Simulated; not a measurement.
# LiCl, HSE06: a self-consistent calculation at fixed positions

Program: an electronic-structure code (development build), plane waves with its own PAW datasets. The cell is a known structure type with other elements put in, at an estimated volume, with no exact symmetry. It was generated, and needn't be a real material.

## Input

Lengths are in Å, energies in eV and positions fractional. Keys for the starting density, mixing and convergence are left out.

```yaml
crystal:
  lattice:
    - [-0.02990605, 2.70297676, 2.71283634]
    - [2.63886764, 0.04429545, 2.63863484]
    - [2.68142698, 2.67133459, 0.00173612]
  atoms:
    - { symbol: Li, position: [0.961703, 0.014803, 0.992819] }
    - { symbol: Cl, position: [0.490275, 0.463425, 0.553585] }
kpoints:
  mp_grid: { grid: [4, 4, 4], shift: [0, 0, 0] }
magnetization:
  spin_polarized: false
scf:
  occupations: { method: fermi_dirac }
hamiltonian:
  pseudopotentials: { kind: paw }
  xc: hse06
basis:
  ecutwfc: 420
```

## Result

The hybrid ran on the mesh above. Its free energy and density were then corrected to a 6×6×6 mesh, by adding the change that a PBE run showed between the two meshes.

- Free energy: -1288.6265 eV per cell, -644.3133 eV per atom (its zero depends on the PAW datasets)
- Valence electrons: 10
- k-points at the start of the run: 36
- Spin: not polarised

Electrons near each atom are the smooth valence density's integral over a sphere (radii in Å: Li 1.40, Cl 1.28). The spheres may overlap, only waves up to 11 Å⁻¹ are summed, and the values aren't ionic charges.

| Atom | Electrons |
|---|---|
| Li 1 | 2.51 |
| Cl 2 | 6.26 |

Long-wave Fourier components of the smooth valence density, as its integral over the cell times exp(-iG·r), in electrons:

| h k l | d, Å | Re | Im |
|---|---|---|---|
| 1 0 0 | 3.137 | -2.00 | 0.22 |
| 1 1 1 | 3.091 | -1.91 | 0.54 |
| 0 0 1 | 3.088 | -1.66 | 1.34 |
| 0 1 0 | 3.023 | -1.69 | -1.01 |
| 0 1 1 | 2.674 | 4.62 | -0.39 |
| 1 1 0 | 2.673 | 4.50 | 1.09 |
| 1 0 1 | 2.664 | 4.43 | -0.30 |
| 1 0 -1 | 1.917 | 2.50 | 0.73 |
| 2 1 1 | 1.915 | 2.47 | 0.63 |
| 1 1 2 | 1.893 | 2.42 | -0.06 |
| 1 -1 0 | 1.882 | 2.42 | 0.30 |
| 1 2 1 | 1.865 | 2.45 | 0.33 |
| 0 1 -1 | 1.861 | 2.28 | 0.34 |
| 2 1 0 | 1.636 | 0.77 | 0.35 |

This state isn't known to be the ground state.
